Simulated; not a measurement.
# SrN2C, r2SCAN: a self-consistent calculation at fixed positions

Program: an electronic-structure code (development build), plane waves with its own PAW datasets. The cell is strained, with displaced atoms. It was generated, and needn't be a real material.

## Input

Lengths are in Å, energies in eV and positions fractional. Keys for the starting density, mixing and convergence are left out.

```yaml
crystal:
  lattice:
    - [1.885079, 3.406965, -0.014719]
    - [-2.001685, 3.474287, -0.020201]
    - [-1.955905, 1.155114, 4.986849]
  atoms:
    - { symbol: Sr, position: [0.516292, 0.000956, 0.526493] }
    - { symbol: "N", position: [0.084986, 0.808096, 0.231051] }
    - { symbol: "N", position: [0.938064, 0.153768, 0.759479] }
    - { symbol: C, position: [0.929664, 0.035807, 0.976172] }
kpoints:
  mp_grid: { grid: [6, 6, 4], shift: [0.0, 0.5, 0.0] }
magnetization:
  spin_polarized: false
scf:
  occupations: { method: fermi_dirac }
  lower_state_search: "off"
hamiltonian:
  pseudopotentials: { kind: paw }
  xc: r2scan
basis:
  ecutwfc: 500
```

## Result

- Free energy: -4578.9454 eV per cell, -1144.7363 eV per atom (its zero depends on the PAW datasets)
- Energy extrapolated to zero smearing: -4578.9454 eV per cell
- Valence electrons: 24
- k-points at the start of the run: 72
- Spin: not polarised

Electrons near each atom are the smooth valence density's integral over a sphere (radii in Å: Sr 1.40, N 1.02, C 1.06). The spheres may overlap, only waves up to 11 Å⁻¹ are summed, and the values aren't ionic charges.

| Atom | Electrons |
|---|---|
| Sr 1 | 8.07 |
| N 2 | 5.20 |
| N 3 | 5.65 |
| C 4 | 5.46 |

Long-wave Fourier components of the smooth valence density, as the integral over the cell of the density times exp(-iG·r), in electrons:

| h k l | d, Å | Re | Im |
|---|---|---|---|
| 0 0 1 | 4.995 | -3.24 | 1.54 |
| 1 1 0 | 3.359 | 3.31 | 1.34 |
| 0 1 1 | 3.341 | 4.19 | 1.81 |
| 1 0 0 | 3.253 | 3.75 | 1.07 |
| 0 1 0 | 3.130 | 10.4 | -0.14 |
| 1 1 1 | 3.114 | 11.5 | -0.12 |
| 1 0 -1 | 3.049 | 10.5 | 0.49 |
| 1 1 -1 | 2.546 | 2.39 | 0.19 |
| 0 1 2 | 2.522 | 3.39 | -1.33 |
| 0 0 2 | 2.498 | -0.79 | -1.05 |
| 1 0 1 | 2.487 | 2.72 | 0.08 |
| 0 1 -1 | 2.266 | -6.09 | -1.53 |
| 1 1 2 | 2.248 | -5.11 | 1.73 |
| 1 0 -2 | 2.232 | -5.56 | -0.13 |

This state isn't known to be the ground state.
